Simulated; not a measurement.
# YRu2Si2, a composed functional: a self-consistent calculation at fixed positions

Program: an electronic-structure code (development build), plane waves with its own PAW datasets. The cell is a known structure type with other elements put in, then strained and with its atoms displaced. It was generated, and needn't be a real material.

## Input

Lengths are in Å, energies in eV and positions fractional. Keys for the starting density, mixing and convergence are left out.

```yaml
crystal:
  lattice:
    - [-0.015272, 4.184759, 0.033622]
    - [4.251736, -0.015272, -0.032617]
    - [2.156449, 2.045349, -4.76614]
  atoms:
    - { symbol: "Y", position: [0.02258, 0.015348, 0.984051] }
    - { symbol: Ru, position: [0.719783, 0.285501, 0.466647] }
    - { symbol: Ru, position: [0.258704, 0.792655, 0.484578] }
    - { symbol: Si, position: [0.404298, 0.395748, 0.250083] }
    - { symbol: Si, position: [0.56695, 0.568073, 0.754474] }
kpoints:
  mp_grid: { grid: [3, 3, 3], shift: [0, 0, 0] }
magnetization:
  spin_polarized: false
scf:
  occupations: { method: fermi_dirac }
hamiltonian:
  pseudopotentials: { kind: paw }
  xc:
    exchange: hjs_pbesol
    correlation: pbesol
    exx: { coeff: 0.323, omega: 0.273 }
basis:
  ecutwfc: 420
```

## Result

The hybrid ran on the mesh above. Its free energy and density were then corrected to a 5×5×4 mesh, by adding the change that a PBEsol run showed between the two meshes.

- Free energy: -16757.3788 eV per cell, -3351.4758 eV per atom (its zero depends on the PAW datasets)
- Valence electrons: 51
- k-points at the start of the run: 14
- Spin: not polarised

Electrons near each atom are the smooth valence density's integral over a sphere (radii in Å: Y 1.40, Ru 1.40, Si 1.40). The spheres may overlap, only waves up to 11 Å⁻¹ are summed, and the values aren't ionic charges.

| Atom | Electrons |
|---|---|
| Y 1 | 8.79 |
| Ru 2 | 15.61 |
| Ru 3 | 15.44 |
| Si 4 | 4.39 |
| Si 5 | 3.87 |

Long-wave Fourier components of the smooth valence density, as its integral over the cell times exp(-iG·r), in electrons:

| h k l | d, Å | Re | Im |
|---|---|---|---|
| 0 0 1 | 4.766 | -17.9 | -3.21 |
| 0 1 1 | 3.905 | 2.91 | 0.02 |
| 0 1 0 | 3.860 | 3.96 | -1.14 |
| 1 0 0 | 3.854 | 0.48 | -1.44 |
| 1 0 1 | 3.809 | 8.92 | 0.49 |
| 1 -1 0 | 2.993 | -11.0 | -6.34 |
| 1 1 1 | 2.972 | -12.0 | 0.11 |
| 0 1 2 | 2.564 | 7.47 | 0.66 |
| 1 -1 -1 | 2.561 | 20.4 | 2.06 |
| 1 0 -1 | 2.550 | 5.73 | -1.07 |
| 0 1 -1 | 2.526 | 5.17 | -0.95 |
| 1 1 0 | 2.522 | 20.2 | -3.65 |
| 1 1 2 | 2.521 | 19.0 | 1.71 |
| 1 0 2 | 2.511 | 1.53 | -1.08 |

This state isn't known to be the ground state.
